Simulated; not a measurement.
# Cu3VSe4, PBE +U with spin-orbit coupling: a self-consistent calculation at fixed positions

Program: an electronic-structure code (development build), plane waves with its own PAW datasets. The cell is strained, with displaced atoms. It was generated, and needn't be a real material.

## Input

Lengths are in Å, energies in eV and positions fractional. Keys for the starting density, mixing and convergence are left out.

```yaml
crystal:
  lattice:
    - [5.584833, -0.213859, 0.057715]
    - [-0.213859, 5.70307, -0.132084]
    - [0.057715, -0.132084, 5.315847]
  atoms:
    - { symbol: Cu, position: [0.996277, 0.48226, 0.468808], spin: 1, spin_axis: [0.01085, -0.02484, 0.99963] }
    - { symbol: Cu, position: [0.502759, 0.997818, 0.553845], spin: 1, spin_axis: [0.01085, -0.02484, 0.99963] }
    - { symbol: Cu, position: [0.543909, 0.521779, 0.001647], spin: 1, spin_axis: [0.01085, -0.02484, 0.99963] }
    - { symbol: V, position: [0.493805, 0.510178, 0.514929], spin: 2, spin_axis: [0.01085, -0.02484, 0.99963] }
    - { symbol: Se, position: [0.323311, 0.245677, 0.237055] }
    - { symbol: Se, position: [0.260243, 0.750562, 0.733277] }
    - { symbol: Se, position: [0.763795, 0.742058, 0.211788] }
    - { symbol: Se, position: [0.766566, 0.258655, 0.753033] }
kpoints:
  mp_grid: { grid: [3, 3, 4], shift: [0.0, 0.0, 0.5] }
magnetization:
  noncollinear: true
  spin_orbit: true
scf:
  occupations: { method: fermi_dirac }
hamiltonian:
  pseudopotentials: { kind: paw_fr }
  xc: pbe
  hubbard:
    sites:
      - { species: Cu, l: d, u_eff: 3.23 }
      - { species: V, l: d, u_eff: 3.47 }
    projectors: all-electron-ortho-atomic
basis:
  ecutwfc: 420
```

## Result

- Free energy: -44662.6297 eV per cell, -5582.8287 eV per atom (its zero depends on the PAW datasets)
- Energy extrapolated to zero smearing: -44662.6227 eV per cell
- Valence electrons: 134
- k-points at the start of the run: 36
- Spin: spinor wavefunctions
- Total spin moment of the cell: about (0.0, 0.0, 0.0) μB

Electrons near each atom are the smooth valence density's integral over a sphere (radii in Å: Cu 1.40, V 1.40, Se 1.40). The spheres may overlap, only waves up to 11 Å⁻¹ are summed, and the values aren't ionic charges. The spin moments are the program's own, under a smooth weight round each atom that overlaps its neighbours', so an atom can show some of a neighbour's spin and they needn't add up to the total.

| Atom | Electrons | Spin moment (x, y, z), μB |
|---|---|---|
| Cu 1 | 18.65 | -0.01, -0.03, 0.05 |
| Cu 2 | 18.97 | -0.01, -0.03, 0.05 |
| Cu 3 | 19.32 | -0.01, -0.04, 0.07 |
| V 4 | 12.50 | 0.08, 0.35, -0.56 |
| Se 5 | 15.20 | -0.01, -0.04, 0.07 |
| Se 6 | 15.39 | -0.01, -0.03, 0.05 |
| Se 7 | 15.38 | -0.01, -0.06, 0.09 |
| Se 8 | 15.17 | -0.01, -0.05, 0.08 |

Eigenvalues of the Hubbard occupation matrices (spin and orbital together):

- Cu 1 3d: 0.96 0.97 0.97 0.98 0.98 0.98 0.99 0.99 0.99 0.99
- Cu 2 3d: 0.96 0.96 0.97 0.97 0.98 0.98 0.98 0.99 0.99 0.99
- Cu 3 3d: 0.94 0.96 0.97 0.97 0.97 0.98 0.98 0.99 0.99 0.99
- V 4 3d: 0.21 0.26 0.27 0.28 0.35 0.36 0.41 0.51 0.55 0.66

Long-wave Fourier components of the smooth valence density, as its integral over the cell times exp(-iG·r), in electrons:

| h k l | d, Å | Re | Im |
|---|---|---|---|
| 0 1 0 | 5.686 | -29.4 | 1.41 |
| 1 0 0 | 5.572 | -32.3 | 6.43 |
| 0 0 1 | 5.311 | -23.6 | 3.55 |
| 1 -1 0 | 4.138 | -8.09 | -5.60 |
| 0 1 -1 | 3.975 | -5.17 | -3.83 |
| 1 0 1 | 3.880 | -5.50 | 3.51 |
| 1 1 0 | 3.838 | -6.60 | -5.87 |
| 1 0 -1 | 3.809 | -7.47 | 11.9 |
| 0 1 1 | 3.793 | -6.65 | 10.8 |
| 1 -1 1 | 3.342 | 31.8 | -51.6 |
| 1 -1 -1 | 3.191 | 47.4 | 39.2 |
| 1 1 -1 | 3.139 | 22.0 | -45.0 |
| 1 1 1 | 3.083 | 36.0 | 37.8 |
| 0 2 0 | 2.843 | 7.81 | -1.70 |

This state isn't known to be the ground state.
